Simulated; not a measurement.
# TbAg, r2SCAN: a self-consistent calculation at fixed positions

Program: an electronic-structure code (development build), plane waves with its own PAW datasets. The cell is a known structure type with other elements put in, at an estimated volume. It was generated, and needn't be a real material.

## Input

Lengths are in Å, energies in eV and positions fractional. Keys for the starting density, mixing and convergence are left out.

```yaml
crystal:
  lattice:
    - [3.728519, 0.0, 0.0]
    - [0.0, 3.728519, 0.0]
    - [0.0, 0.0, 3.728519]
  atoms:
    - { symbol: Tb, position: [0.0, 0.0, 0.0] }
    - { symbol: Ag, position: [0.5, 0.5, 0.5] }
kpoints:
  mp_grid: { grid: [5, 5, 5], shift: [0.0, 0.0, 0.0] }
magnetization:
  spin_polarized: false
scf:
  occupations: { method: fermi_dirac }
  lower_state_search: standard
hamiltonian:
  pseudopotentials: { kind: paw }
  xc: r2scan
basis:
  ecutwfc: 500
```

## Result

- Free energy: -17555.9440 eV per cell, -8777.9720 eV per atom (its zero depends on the PAW datasets)
- Energy extrapolated to zero smearing: -17555.8646 eV per cell
- Valence electrons: 38
- k-points at the start of the run: 63 (the crystal's symmetry wasn't imposed)
- Spin: not polarised

Electrons near each atom are the smooth valence density's integral over a sphere (radii in Å: Tb 1.40, Ag 1.40). The spheres may overlap, only waves up to 11 Å⁻¹ are summed, and the values aren't ionic charges.

| Atom | Electrons |
|---|---|
| Tb 1 | 16.72 |
| Ag 2 | 18.10 |

Long-wave Fourier components of the smooth valence density, as its integral over the cell times exp(-iG·r), in electrons:

| h k l | d, Å | Re | Im |
|---|---|---|---|
| 0 0 1 | 3.728 | -1.15 | 0.00 |
| 0 1 0 | 3.728 | -1.15 | 0.00 |
| 1 0 0 | 3.728 | -1.15 | 0.00 |
| 0 1 1 | 2.636 | 21.8 | 0.00 |
| 0 1 -1 | 2.636 | 21.8 | 0.00 |
| 1 0 1 | 2.636 | 21.8 | 0.00 |
| 1 0 -1 | 2.636 | 21.8 | 0.00 |
| 1 1 0 | 2.636 | 21.8 | 0.00 |
| 1 -1 0 | 2.636 | 21.8 | 0.00 |
| 1 1 1 | 2.153 | -0.54 | 0.00 |
| 1 1 -1 | 2.153 | -0.54 | 0.00 |
| 1 -1 1 | 2.153 | -0.54 | 0.00 |
| 1 -1 -1 | 2.153 | -0.54 | 0.00 |
| 0 0 2 | 1.864 | 14.5 | 0.00 |

This state isn't known to be the ground state.
